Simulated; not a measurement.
# YPd2Pb, PBE: a self-consistent calculation at fixed positions

Program: an electronic-structure code (development build), plane waves with its own PAW datasets. The cell is a crystal's, with a point defect. It was generated, and needn't be a real material.

## Input

Lengths are in Å, energies in eV and positions fractional. Keys for the starting density, mixing and convergence are left out.

```yaml
crystal:
  lattice:
    - [-0.023439, 3.384223, 3.482486]
    - [3.391038, 0.053183, 3.405865]
    - [3.411868, 3.328431, 0.032353]
  atoms:
    - { symbol: "Y", position: [0.013306, 0.011187, 0.975175], spin: 0.0 }
    - { symbol: Pd, position: [0.244004, 0.248066, 0.250131], spin: 1.0 }
    - { symbol: Pd, position: [0.759993, 0.748556, 0.749303], spin: 1.0 }
    - { symbol: Pb, position: [0.476552, 0.481727, 0.496882], spin: 0.0 }
kpoints:
  mp_grid: { grid: [5, 5, 5], shift: [0.5, 0.5, 0.5] }
magnetization:
  spin_polarized: true
scf:
  occupations: { method: fermi_dirac }
hamiltonian:
  pseudopotentials: { kind: paw }
  xc: pbe
basis:
  ecutwfc: 420
```

## Result

- Free energy: -29703.3484 eV per cell, -7425.8371 eV per atom (its zero depends on the PAW datasets)
- Energy extrapolated to zero smearing: -29703.3159 eV per cell
- Valence electrons: 61
- k-points at the start of the run: 63
- Spin: collinear, with every site's spin moment under 0.01 μB

Electrons near each atom are the smooth valence density's integral over a sphere (radii in Å: Y 1.40, Pd 1.40, Pb 1.40). The spheres may overlap, only waves up to 11 Å⁻¹ are summed, and the values aren't ionic charges.

| Atom | Electrons |
|---|---|
| Y 1 | 8.98 |
| Pd 2 | 17.34 |
| Pd 3 | 17.35 |
| Pb 4 | 12.18 |

Long-wave Fourier components of the smooth valence density, as the integral over the cell of the density times exp(-iG·r), in electrons:

| h k l | d, Å | Re | Im |
|---|---|---|---|
| 1 0 0 | 3.974 | -1.16 | -1.99 |
| 1 1 1 | 3.938 | -3.63 | -2.61 |
| 0 0 1 | 3.886 | -2.78 | 0.87 |
| 0 1 0 | 3.856 | -2.53 | -1.54 |
| 1 1 0 | 3.426 | -11.5 | 1.32 |
| 0 1 1 | 3.413 | -11.2 | 1.34 |
| 1 0 1 | 3.328 | -11.2 | 2.08 |
| 1 0 -1 | 2.434 | 28.7 | -0.48 |
| 2 1 1 | 2.427 | 28.1 | 1.82 |
| 1 2 1 | 2.403 | 27.9 | 2.11 |
| 1 -1 0 | 2.383 | 28.1 | -0.30 |
| 1 1 2 | 2.382 | 27.8 | 2.28 |
| 0 1 -1 | 2.350 | 27.5 | -0.15 |
| 2 1 0 | 2.086 | -2.80 | -2.53 |

This state isn't known to be the ground state.
